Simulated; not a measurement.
# CH4, PBE: a self-consistent calculation at fixed positions

Program: an electronic-structure code (development build), plane waves with its own PAW datasets. The system is an isolated atom, molecule or cluster in a periodic box.

## Input

Lengths are in Å, energies in eV and positions fractional. Keys for the starting density, mixing and convergence are left out.

```yaml
crystal:
  lattice:
    - [11.10008, 0.0, 0.0]
    - [0.0, 11.184022, 0.0]
    - [0.0, 0.0, 11.26452]
  atoms:
    - { symbol: C, position: [0.525571267, 0.485786988, 0.498082781] }
    - { symbol: H, position: [0.56449198, 0.571636291, 0.478840595] }
    - { symbol: H, position: [0.431603134, 0.493977268, 0.514634348] }
    - { symbol: H, position: [0.568396866, 0.453119589, 0.574697425] }
    - { symbol: H, position: [0.539519195, 0.428363709, 0.425302575] }
kpoints:
  mp_grid: { grid: [1, 1, 1], shift: [0.0, 0.0, 0.0] }
magnetization:
  spin_polarized: false
scf:
  occupations: { method: fermi_dirac, width: 0.0362 }
  lower_state_search: "off"
hamiltonian:
  pseudopotentials: { kind: paw }
  xc: pbe
basis:
  ecutwfc: 420
```

## Result

- Free energy: -315.6125 eV per cell, -63.1225 eV per atom (its zero depends on the PAW datasets)
- Energy extrapolated to zero smearing: -315.6125 eV per cell
- Valence electrons: 8
- k-points at the start of the run: 1
- Spin: not polarised

Electrons near each atom are the smooth valence density's integral over a sphere (radii in Å: C 1.06, H 0.66). The spheres may overlap, only waves up to 11 Å⁻¹ are summed, and the values aren't ionic charges.

| Atom | Electrons |
|---|---|
| C 1 | 4.73 |
| H 2 | 0.89 |
| H 3 | 0.90 |
| H 4 | 0.92 |
| H 5 | 0.92 |

Long-wave Fourier components of the smooth valence density, as its integral over the cell times exp(-iG·r), in electrons:

| h k l | d, Å | Re | Im |
|---|---|---|---|
| 0 0 1 | 11.264 | -7.52 | -0.09 |
| 0 1 0 | 11.184 | -7.48 | -0.66 |
| 1 0 0 | 11.100 | -7.39 | 1.23 |
| 0 1 1 | 7.937 | 7.03 | 0.63 |
| 0 1 -1 | 7.937 | 7.04 | 0.52 |
| 1 0 1 | 7.906 | 6.97 | -1.03 |
| 1 0 -1 | 7.906 | 6.93 | -1.23 |
| 1 1 0 | 7.878 | 7.01 | -0.49 |
| 1 -1 0 | 7.878 | 6.83 | -1.74 |
| 1 1 1 | 6.456 | -6.59 | 0.43 |
| 1 1 -1 | 6.456 | -6.59 | 0.53 |
| 1 -1 1 | 6.456 | -6.47 | 1.48 |
| 1 -1 -1 | 6.456 | -6.42 | 1.66 |
| 0 0 2 | 5.632 | 6.24 | 0.15 |

This state isn't known to be the ground state.
